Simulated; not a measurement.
# Ir2Cl5NRe, PBE: a self-consistent calculation at fixed positions

Program: an electronic-structure code (development build), plane waves with its own PAW datasets. The cell is a crystal's, with a point defect. It was generated, and needn't be a real material.

## Input

Lengths are in Å, energies in eV and positions fractional. Keys for the starting density, mixing and convergence are left out.

```yaml
crystal:
  lattice:
    - [0.008896, 4.52981, 4.546809]
    - [4.513999, 0.011033, 4.544672]
    - [4.517189, 4.530863, 0.007844]
  atoms:
    - { symbol: Ir, position: [0.251172, 0.247361, 0.248465] }
    - { symbol: Ir, position: [0.741738, 0.760372, 0.747782] }
    - { symbol: Cl, position: [0.774432, 0.224277, 0.229839] }
    - { symbol: "N", position: [0.235321, 0.765163, 0.234396] }
    - { symbol: Cl, position: [0.214074, 0.782207, 0.78036] }
    - { symbol: Cl, position: [0.772597, 0.231774, 0.759079] }
    - { symbol: Cl, position: [0.23906, 0.236602, 0.76507] }
    - { symbol: Cl, position: [0.767911, 0.77387, 0.215919] }
    - { symbol: Re, position: [0.002205, 0.983498, 0.011314] }
kpoints:
  mp_grid: { grid: [4, 4, 4], shift: [0.5, 0.0, 0.5] }
magnetization:
  spin_polarized: false
scf:
  occupations: { method: fermi_dirac }
  lower_state_search: "off"
hamiltonian:
  pseudopotentials: { kind: paw }
  xc: pbe
basis:
  ecutwfc: 420
```

## Result

- Free energy: -40504.9492 eV per cell, -4500.5499 eV per atom (its zero depends on the PAW datasets)
- Energy extrapolated to zero smearing: -40504.6567 eV per cell
- Valence electrons: 89
- k-points at the start of the run: 32
- Spin: not polarised

Electrons near each atom are the smooth valence density's integral over a sphere (radii in Å: Ir 1.40, Cl 1.28, N 1.02, Re 1.40). The spheres may overlap, only waves up to 11 Å⁻¹ are summed, and the values aren't ionic charges.

| Atom | Electrons |
|---|---|
| Ir 1 | 15.27 |
| Ir 2 | 15.27 |
| Cl 3 | 6.46 |
| N 4 | 4.39 |
| Cl 5 | 6.68 |
| Cl 6 | 6.36 |
| Cl 7 | 6.30 |
| Cl 8 | 6.54 |
| Re 9 | 15.23 |

Long-wave Fourier components of the smooth valence density, as its integral over the cell times exp(-iG·r), in electrons:

| h k l | d, Å | Re | Im |
|---|---|---|---|
| 1 1 1 | 5.237 | 14.8 | 1.25 |
| 0 0 1 | 5.225 | 16.0 | 0.31 |
| 1 0 0 | 5.223 | 15.3 | 0.91 |
| 0 1 0 | 5.220 | 17.3 | 0.02 |
| 1 1 0 | 4.542 | -5.65 | 1.62 |
| 1 0 1 | 4.525 | -3.98 | -1.11 |
| 0 1 1 | 4.511 | -5.20 | 1.78 |
| 2 1 1 | 3.209 | 22.7 | 1.29 |
| 1 2 1 | 3.203 | 22.4 | 1.38 |
| 0 1 -1 | 3.202 | 22.7 | 1.52 |
| 1 1 2 | 3.199 | 22.8 | 0.75 |
| 1 0 -1 | 3.199 | 22.6 | 0.51 |
| 1 -1 0 | 3.190 | 23.0 | -0.01 |
| 2 2 1 | 2.739 | 7.63 | 0.87 |

This state isn't known to be the ground state.
